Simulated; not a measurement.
# BiCsS2, a composed functional: a self-consistent calculation at fixed positions

Program: an electronic-structure code (development build), plane waves with its own PAW datasets. The cell is a known structure type with other elements put in, then strained and with its atoms displaced. It was generated, and needn't be a real material.

## Input

Lengths are in Å, energies in eV and positions fractional. Keys for the starting density, mixing and convergence are left out.

```yaml
crystal:
  lattice:
    - [4.344346, 0.093011, 0.01736]
    - [-2.091623, 3.666054, 0.013666]
    - [-2.114073, 1.237459, 7.985166]
  atoms:
    - { symbol: Bi, position: [0.488027, 0.470226, 0.509235] }
    - { symbol: Cs, position: [0.002417, 0.001115, 0.992496] }
    - { symbol: S, position: [0.222952, 0.73752, 0.715004] }
    - { symbol: S, position: [0.7235, 0.223984, 0.280914] }
kpoints:
  mp_grid: { grid: [5, 5, 3], shift: [0.5, 0.0, 0.0] }
magnetization:
  spin_polarized: false
scf:
  occupations: { method: fermi_dirac, width: 0.1029 }
  lower_state_search: "off"
hamiltonian:
  pseudopotentials: { kind: paw }
  xc: { exchange: r2scan, correlation: pbesol }
basis:
  ecutwfc: 500
```

## Result

- Free energy: -19942.2261 eV per cell, -4985.5565 eV per atom (its zero depends on the PAW datasets)
- Energy extrapolated to zero smearing: -19942.2261 eV per cell
- Valence electrons: 36
- k-points at the start of the run: 38
- Spin: not polarised

Electrons near each atom are the smooth valence density's integral over a sphere (radii in Å: Bi 1.40, Cs 1.40, S 1.32). The spheres may overlap, only waves up to 11 Å⁻¹ are summed, and the values aren't ionic charges.

| Atom | Electrons |
|---|---|
| Bi 1 | 12.42 |
| Cs 2 | 6.72 |
| S 3 | 5.25 |
| S 4 | 5.20 |

Long-wave Fourier components of the smooth valence density, as the integral over the cell of the density times exp(-iG·r), in electrons:

| h k l | d, Å | Re | Im |
|---|---|---|---|
| 0 0 1 | 7.986 | -8.09 | 1.05 |
| 0 0 2 | 3.993 | 7.30 | -0.87 |
| 1 0 0 | 3.779 | -5.12 | -0.80 |
| 0 1 0 | 3.660 | -4.66 | -1.70 |
| 1 -1 -1 | 3.636 | -3.95 | 0.30 |
| 1 0 -1 | 3.626 | 6.49 | -0.09 |
| 0 1 1 | 3.555 | 6.34 | 0.43 |
| 1 -1 0 | 3.517 | 6.18 | -1.35 |
| 1 0 1 | 3.239 | 17.7 | 1.33 |
| 0 1 -1 | 3.138 | 16.7 | 2.40 |
| 1 -1 -2 | 3.134 | 16.7 | -0.17 |
| 1 0 -2 | 2.968 | -2.63 | -1.48 |
| 0 1 2 | 2.950 | -2.96 | -0.02 |
| 1 -1 1 | 2.919 | -3.43 | 1.47 |

This state isn't known to be the ground state.
